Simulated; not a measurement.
# Sc4Re8, a composed functional: a self-consistent calculation at fixed positions

Program: an electronic-structure code (development build), plane waves with its own PAW datasets. The cell is a known structure type with other elements put in, at an estimated volume. It was generated, and needn't be a real material.

## Input

Lengths are in Å, energies in eV and positions fractional. Keys for the starting density, mixing and convergence are left out.

```yaml
crystal:
  lattice:
    - [5.42021157, 0.0, 0.0]
    - [-2.71010578, 4.69404164, 0.0]
    - [0.0, 0.0, 8.85304701]
  atoms:
    - { symbol: Sc, position: [0.3333, 0.6667, 0.058] }
    - { symbol: Sc, position: [0.6666, 0.3333, 0.558] }
    - { symbol: Sc, position: [0.3333, 0.6667, 0.442] }
    - { symbol: Sc, position: [0.6667, 0.3334, 0.942] }
    - { symbol: Re, position: [0.833, 0.666, 0.25] }
    - { symbol: Re, position: [0.167, 0.833, 0.75] }
    - { symbol: Re, position: [0.334, 0.167, 0.25] }
    - { symbol: Re, position: [0.167, 0.334, 0.75] }
    - { symbol: Re, position: [0.833, 0.167, 0.25] }
    - { symbol: Re, position: [0.666, 0.833, 0.75] }
    - { symbol: Re, position: [0.0, 0.0, 0.0] }
    - { symbol: Re, position: [0.0, 0.0, 0.5] }
kpoints:
  mp_grid: { grid: [4, 4, 2], shift: [0.0, 0.0, 0.5] }
magnetization:
  spin_polarized: false
scf:
  occupations: { method: fermi_dirac }
  lower_state_search: "off"
hamiltonian:
  pseudopotentials: { kind: paw }
  xc:
    exchange: { pbe: { weight: 1.0, kappa: 1.066, mu: 0.1449 } }
    correlation: pbe
basis:
  ecutwfc: 420
```

## Result

- Free energy: -94533.6728 eV per cell, -7877.8061 eV per atom (its zero depends on the PAW datasets)
- Energy extrapolated to zero smearing: -94533.5315 eV per cell
- Valence electrons: 164
- k-points at the start of the run: 10
- Spin: not polarised

Electrons near each atom are the smooth valence density's integral over a sphere (radii in Å: Sc 1.40, Re 1.40). The spheres may overlap, only waves up to 11 Å⁻¹ are summed, and the values aren't ionic charges.

| Atom | Electrons |
|---|---|
| Sc 1 | 9.46 |
| Sc 2 | 9.46 |
| Sc 3 | 9.46 |
| Sc 4 | 9.46 |
| Re 5 | 13.64 |
| Re 6 | 13.64 |
| Re 7 | 13.64 |
| Re 8 | 13.64 |
| Re 9 | 13.64 |
| Re 10 | 13.64 |
| Re 11 | 13.64 |
| Re 12 | 13.64 |

Long-wave Fourier components of the smooth valence density, as its integral over the cell times exp(-iG·r), in electrons:

| h k l | d, Å | Re | Im |
|---|---|---|---|
| 0 1 0 | 4.694 | 17.5 | 0.00 |
| 1 0 0 | 4.694 | 17.5 | 0.00 |
| 1 -1 0 | 4.694 | 17.5 | -0.01 |
| 0 0 2 | 4.426 | -20.2 | 0.00 |
| 0 1 1 | 4.147 | -8.94 | 0.00 |
| 0 1 -1 | 4.147 | 8.93 | 0.00 |
| 1 0 1 | 4.147 | 8.94 | 0.00 |
| 1 0 -1 | 4.147 | -8.93 | 0.00 |
| 1 -1 1 | 4.147 | -8.94 | 0.00 |
| 1 -1 -1 | 4.147 | 8.94 | 0.00 |
| 0 1 2 | 3.220 | -0.97 | 0.00 |
| 0 1 -2 | 3.220 | -0.96 | 0.00 |
| 1 0 2 | 3.220 | -0.97 | 0.00 |
| 1 0 -2 | 3.220 | -0.96 | 0.00 |

This state isn't known to be the ground state.
